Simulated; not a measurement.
# Re2Cl4Cu2S2, a composed functional: a self-consistent calculation at fixed positions

Program: an electronic-structure code (development build), plane waves with its own PAW datasets. The cell is a known structure type with other elements put in, at an estimated volume. It was generated, and needn't be a real material.

## Input

Lengths are in Å, energies in eV and positions fractional. Keys for the starting density, mixing and convergence are left out.

```yaml
crystal:
  lattice:
    - [3.737955, 0.0, 0.0]
    - [1.868977, -6.020848, 0.0]
    - [0.0, 0.0, -8.096547]
  atoms:
    - { symbol: Re, position: [0.2997, 0.4006, 0.75] }
    - { symbol: Re, position: [0.7003, 0.5994, 0.25] }
    - { symbol: Cl, position: [0.35239, 0.29522, 0.43825] }
    - { symbol: Cl, position: [0.64761, 0.70478, 0.93825] }
    - { symbol: Cl, position: [0.64761, 0.70478, 0.56175] }
    - { symbol: Cl, position: [0.35239, 0.29522, 0.06175] }
    - { symbol: Cu, position: [0.0, 0.0, 0.5] }
    - { symbol: Cu, position: [0.0, 0.0, 0.0] }
    - { symbol: S, position: [0.93727, 0.12546, 0.75] }
    - { symbol: S, position: [0.06273, 0.87454, 0.25] }
kpoints:
  mp_grid: { grid: [3, 2, 1], shift: [0, 0, 0] }
magnetization:
  spin_polarized: false
scf:
  occupations: { method: fermi_dirac }
hamiltonian:
  pseudopotentials: { kind: paw }
  xc: { preset: r2scan0, exx: 0.217 }
basis:
  ecutwfc: 500
```

## Result

The hybrid ran on the mesh above. Its free energy and density were then corrected to a 5×3×3 mesh, by adding the change that an r2SCAN run showed between the two meshes.

- Free energy: -41156.2976 eV per cell, -4115.6298 eV per atom (its zero depends on the PAW datasets)
- Valence electrons: 108
- k-points at the start of the run: 4
- Spin: not polarised

Electrons near each atom are the smooth valence density's integral over a sphere (radii in Å: Re 1.40, Cl 1.28, Cu 1.40, S 1.32). The spheres may overlap, only waves up to 11 Å⁻¹ are summed, and the values aren't ionic charges.

| Atom | Electrons |
|---|---|
| Re 1 | 13.16 |
| Re 2 | 13.16 |
| Cl 3 | 6.23 |
| Cl 4 | 6.23 |
| Cl 5 | 6.23 |
| Cl 6 | 6.23 |
| Cu 7 | 18.77 |
| Cu 8 | 18.77 |
| S 9 | 5.60 |
| S 10 | 5.60 |

Long-wave Fourier components of the smooth valence density, as its integral over the cell times exp(-iG·r), in electrons:

| h k l | d, Å | Re | Im |
|---|---|---|---|
| 0 1 0 | 6.021 | 15.2 | 0.00 |
| 0 1 1 | 4.831 | 12.1 | 0.00 |
| 0 1 -1 | 4.831 | -12.1 | 0.00 |
| 0 0 2 | 4.048 | 17.6 | 0.00 |
| 1 0 0 | 3.570 | 21.4 | 0.00 |
| 1 1 0 | 3.570 | 21.4 | 0.00 |
| 0 1 2 | 3.360 | 37.7 | 0.00 |
| 0 1 -2 | 3.360 | 37.7 | 0.00 |
| 1 0 1 | 3.267 | 9.74 | 0.00 |
| 1 0 -1 | 3.267 | -9.74 | 0.00 |
| 1 1 1 | 3.267 | -9.74 | 0.00 |
| 1 1 -1 | 3.267 | 9.74 | 0.00 |
| 0 2 0 | 3.010 | 22.3 | 0.00 |
| 0 2 1 | 2.822 | -7.50 | 0.00 |

This state isn't known to be the ground state.
